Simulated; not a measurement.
# CH4, a composed functional: a self-consistent calculation at fixed positions

Program: an electronic-structure code (development build), plane waves with its own PAW datasets. The system is an isolated atom, molecule or cluster in a periodic box.

## Input

Lengths are in Å, energies in eV and positions fractional. Keys for the starting density, mixing and convergence are left out.

```yaml
crystal:
  lattice:
    - [12.883301, 0.0, 0.0]
    - [0.0, 12.848158, 0.0]
    - [0.0, 0.0, 12.672452]
  atoms:
    - { symbol: C, position: [0.496019183, 0.503745494, 0.496645346] }
    - { symbol: H, position: [0.529970817, 0.442205706, 0.452888767] }
    - { symbol: H, position: [0.440999452, 0.471459624, 0.551663028] }
    - { symbol: H, position: [0.559000548, 0.539804608, 0.539210656] }
    - { symbol: H, position: [0.462076157, 0.557794294, 0.448336972] }
kpoints:
  mp_grid: { grid: [1, 1, 1], shift: [0.0, 0.0, 0.0] }
magnetization:
  spin_polarized: false
scf:
  occupations: { method: fermi_dirac }
  lower_state_search: "off"
hamiltonian:
  pseudopotentials: { kind: paw }
  xc: { exchange: r2scan, correlation: pbesol }
basis:
  ecutwfc: 500
```

## Result

- Free energy: -318.4238 eV per cell, -63.6848 eV per atom (its zero depends on the PAW datasets)
- Energy extrapolated to zero smearing: -318.4238 eV per cell
- Valence electrons: 8
- k-points at the start of the run: 1
- Spin: not polarised

Electrons near each atom are the smooth valence density's integral over a sphere (radii in Å: C 1.06, H 0.66). The spheres may overlap, only waves up to 11 Å⁻¹ are summed, and the values aren't ionic charges.

| Atom | Electrons |
|---|---|
| C 1 | 4.75 |
| H 2 | 0.92 |
| H 3 | 0.90 |
| H 4 | 0.90 |
| H 5 | 0.97 |

Long-wave Fourier components of the smooth valence density, as its integral over the cell times exp(-iG·r), in electrons:

| h k l | d, Å | Re | Im |
|---|---|---|---|
| 1 0 0 | 12.883 | -7.63 | -0.15 |
| 0 1 0 | 12.848 | -7.63 | 0.16 |
| 0 0 1 | 12.672 | -7.62 | -0.13 |
| 1 1 0 | 9.097 | 7.27 | 0.00 |
| 1 -1 0 | 9.097 | 7.28 | 0.29 |
| 1 0 1 | 9.034 | 7.27 | 0.28 |
| 1 0 -1 | 9.034 | 7.26 | -0.01 |
| 0 1 1 | 9.022 | 7.27 | -0.05 |
| 0 1 -1 | 9.022 | 7.27 | -0.26 |
| 1 1 1 | 7.390 | -6.94 | -0.18 |
| 1 1 -1 | 7.390 | -6.92 | 0.20 |
| 1 -1 1 | 7.390 | -6.94 | -0.32 |
| 1 -1 -1 | 7.390 | -6.94 | -0.23 |
| 2 0 0 | 6.442 | 6.61 | 0.26 |

This state isn't known to be the ground state.
